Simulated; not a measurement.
# Al4O8Fe2, a composed functional: a self-consistent calculation at fixed positions

Program: an electronic-structure code (development build), plane waves with its own PAW datasets. The cell is a known structure type with other elements put in, at an estimated volume. It was generated, and needn't be a real material.

## Input

Lengths are in Å, energies in eV and positions fractional. Keys for the starting density, mixing and convergence are left out.

```yaml
crystal:
  lattice:
    - [0.0, 4.0089946, 4.0089946]
    - [4.0089946, 0.0, 4.0089946]
    - [4.0089946, 4.0089946, 0.0]
  atoms:
    - { symbol: Al, position: [0.625, 0.625, 0.625] }
    - { symbol: Al, position: [0.125, 0.625, 0.625] }
    - { symbol: Al, position: [0.625, 0.625, 0.125] }
    - { symbol: Al, position: [0.625, 0.125, 0.625] }
    - { symbol: O, position: [0.361, 0.361, 0.361] }
    - { symbol: O, position: [0.333, 0.889, 0.889] }
    - { symbol: O, position: [0.361, 0.361, 0.917] }
    - { symbol: O, position: [0.889, 0.333, 0.889] }
    - { symbol: O, position: [0.917, 0.361, 0.361] }
    - { symbol: O, position: [0.889, 0.889, 0.889] }
    - { symbol: O, position: [0.361, 0.917, 0.361] }
    - { symbol: O, position: [0.889, 0.889, 0.333] }
    - { symbol: Fe, position: [0.0, 0.0, 0.0] }
    - { symbol: Fe, position: [0.25, 0.25, 0.25] }
kpoints:
  mp_grid: { grid: [4, 4, 4], shift: [0.0, 0.0, 0.0] }
magnetization:
  spin_polarized: false
scf:
  occupations: { method: cold, width: 0.1755 }
  lower_state_search: "off"
hamiltonian:
  pseudopotentials: { kind: paw }
  xc: { exchange: { pbe: 0.26, slater: 0.74 }, correlation: lyp }
basis:
  ecutwfc: 420
```

## Result

- Free energy: -15293.7546 eV per cell, -1092.4110 eV per atom (its zero depends on the PAW datasets)
- Energy extrapolated to zero smearing: -15293.7737 eV per cell
- Valence electrons: 92
- k-points at the start of the run: 8
- Spin: not polarised

Electrons near each atom are the smooth valence density's integral over a sphere (radii in Å: Al 1.40, O 0.95, Fe 1.40). The spheres may overlap, only waves up to 11 Å⁻¹ are summed, and the values aren't ionic charges.

| Atom | Electrons |
|---|---|
| Al 1 | 2.56 |
| Al 2 | 2.56 |
| Al 3 | 2.56 |
| Al 4 | 2.56 |
| O 5 | 5.95 |
| O 6 | 5.95 |
| O 7 | 5.95 |
| O 8 | 5.95 |
| O 9 | 5.95 |
| O 10 | 5.95 |
| O 11 | 5.95 |
| O 12 | 5.95 |
| Fe 13 | 21.13 |
| Fe 14 | 21.13 |

Long-wave Fourier components of the smooth valence density, as its integral over the cell times exp(-iG·r), in electrons:

| h k l | d, Å | Re | Im |
|---|---|---|---|
| 0 0 1 | 4.629 | 15.4 | -15.4 |
| 0 1 0 | 4.629 | 15.4 | -15.4 |
| 1 0 0 | 4.629 | 15.4 | -15.4 |
| 1 1 1 | 4.629 | 15.4 | 15.4 |
| 1 2 1 | 2.835 | 23.2 | 0.00 |
| 2 1 1 | 2.835 | 23.2 | 0.00 |
| 0 1 -1 | 2.835 | 23.2 | 0.00 |
| 1 0 -1 | 2.835 | 23.2 | 0.00 |
| 1 1 2 | 2.835 | 23.2 | 0.00 |
| 1 -1 0 | 2.835 | 23.2 | 0.00 |
| 0 1 2 | 2.417 | 10.9 | 10.9 |
| 0 2 1 | 2.417 | 10.9 | 10.9 |
| 1 0 2 | 2.417 | 10.9 | 10.9 |
| 1 1 -1 | 2.417 | 10.9 | -10.9 |

This state isn't known to be the ground state.
